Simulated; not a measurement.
# Sm2Pt4Si4, PBE +U: a self-consistent calculation at fixed positions

Program: an electronic-structure code (development build), plane waves with its own PAW datasets. The cell is a known structure type with other elements put in, at an estimated volume. It was generated, and needn't be a real material.

## Input

Lengths are in Å, energies in eV and positions fractional. Keys for the starting density, mixing and convergence are left out.

```yaml
crystal:
  lattice:
    - [4.31650726, 0.0, 0.0]
    - [0.0, 4.31650726, 0.0]
    - [0.0, 0.0, 9.96605998]
  atoms:
    - { symbol: Sm, position: [0.0, 0.5, 0.2515], spin: 5.0 }
    - { symbol: Sm, position: [0.5, 0.0, 0.7485], spin: 5.0 }
    - { symbol: Pt, position: [0.0, 0.0, 0.0] }
    - { symbol: Pt, position: [0.5, 0.5, 0.0] }
    - { symbol: Pt, position: [0.0, 0.5, 0.6221] }
    - { symbol: Pt, position: [0.5, 0.0, 0.3779] }
    - { symbol: Si, position: [0.0, 0.5, 0.8665] }
    - { symbol: Si, position: [0.5, 0.0, 0.1335] }
    - { symbol: Si, position: [0.0, 0.0, 0.5] }
    - { symbol: Si, position: [0.5, 0.5, 0.5] }
kpoints:
  mp_grid: { grid: [4, 4, 2], shift: [0.0, 0.0, 0.0] }
magnetization:
  spin_polarized: true
scf:
  occupations: { method: fermi_dirac, width: 0.0771 }
hamiltonian:
  pseudopotentials: { kind: paw }
  xc: pbe
  hubbard: { projectors: atomic, sites: [{ species: Sm, l: f, u_eff: 3.48 }] }
basis:
  ecutwfc: 420
```

## Result

- Free energy: -69133.2477 eV per cell, -6913.3248 eV per atom (its zero depends on the PAW datasets)
- Energy extrapolated to zero smearing: -69133.1706 eV per cell
- Valence electrons: 120
- k-points at the start of the run: 20 (the crystal's symmetry wasn't imposed)
- Spin: collinear
- Total spin moment of the cell: about 11.5 μB

Electrons near each atom are the smooth valence density's integral over a sphere (radii in Å: Sm 1.40, Pt 1.40, Si 1.40). The spheres may overlap, only waves up to 11 Å⁻¹ are summed, and the values aren't ionic charges. The spin moments are the program's own, from other spheres that don't overlap.

| Atom | Electrons | Spin moment, μB |
|---|---|---|
| Sm 1 | 13.73 | 5.60 |
| Sm 2 | 13.73 | 5.60 |
| Pt 3 | 17.06 | -0.01 |
| Pt 4 | 17.06 | -0.01 |
| Pt 5 | 17.26 | -0.01 |
| Pt 6 | 17.26 | -0.01 |
| Si 7 | 3.60 | 0.00 |
| Si 8 | 3.60 | 0.00 |
| Si 9 | 3.59 | -0.01 |
| Si 10 | 3.59 | -0.01 |

Long-wave Fourier components of the smooth valence density, as its integral over the cell times exp(-iG·r), in electrons:

| h k l | d, Å | Re | Im |
|---|---|---|---|
| 0 0 1 | 9.966 | 6.94 | 0.00 |
| 0 0 2 | 4.983 | 10.4 | 0.00 |
| 0 1 1 | 3.961 | 0.00 | 0.41 |
| 0 1 -1 | 3.961 | 0.00 | -0.41 |
| 1 0 1 | 3.961 | 0.00 | -0.41 |
| 1 0 -1 | 3.961 | 0.00 | 0.41 |
| 0 0 3 | 3.322 | 35.1 | 0.00 |
| 0 1 2 | 3.263 | 0.00 | 20.4 |
| 0 1 -2 | 3.263 | 0.00 | -20.4 |
| 1 0 2 | 3.263 | 0.00 | -20.4 |
| 1 0 -2 | 3.263 | 0.00 | 20.4 |
| 1 1 0 | 3.052 | -17.6 | 0.00 |
| 1 -1 0 | 3.052 | -17.6 | 0.00 |
| 1 1 1 | 2.918 | 33.3 | 0.00 |

This state isn't known to be the ground state. An open f shell has many self-consistent states, and a run often ends in a higher one.
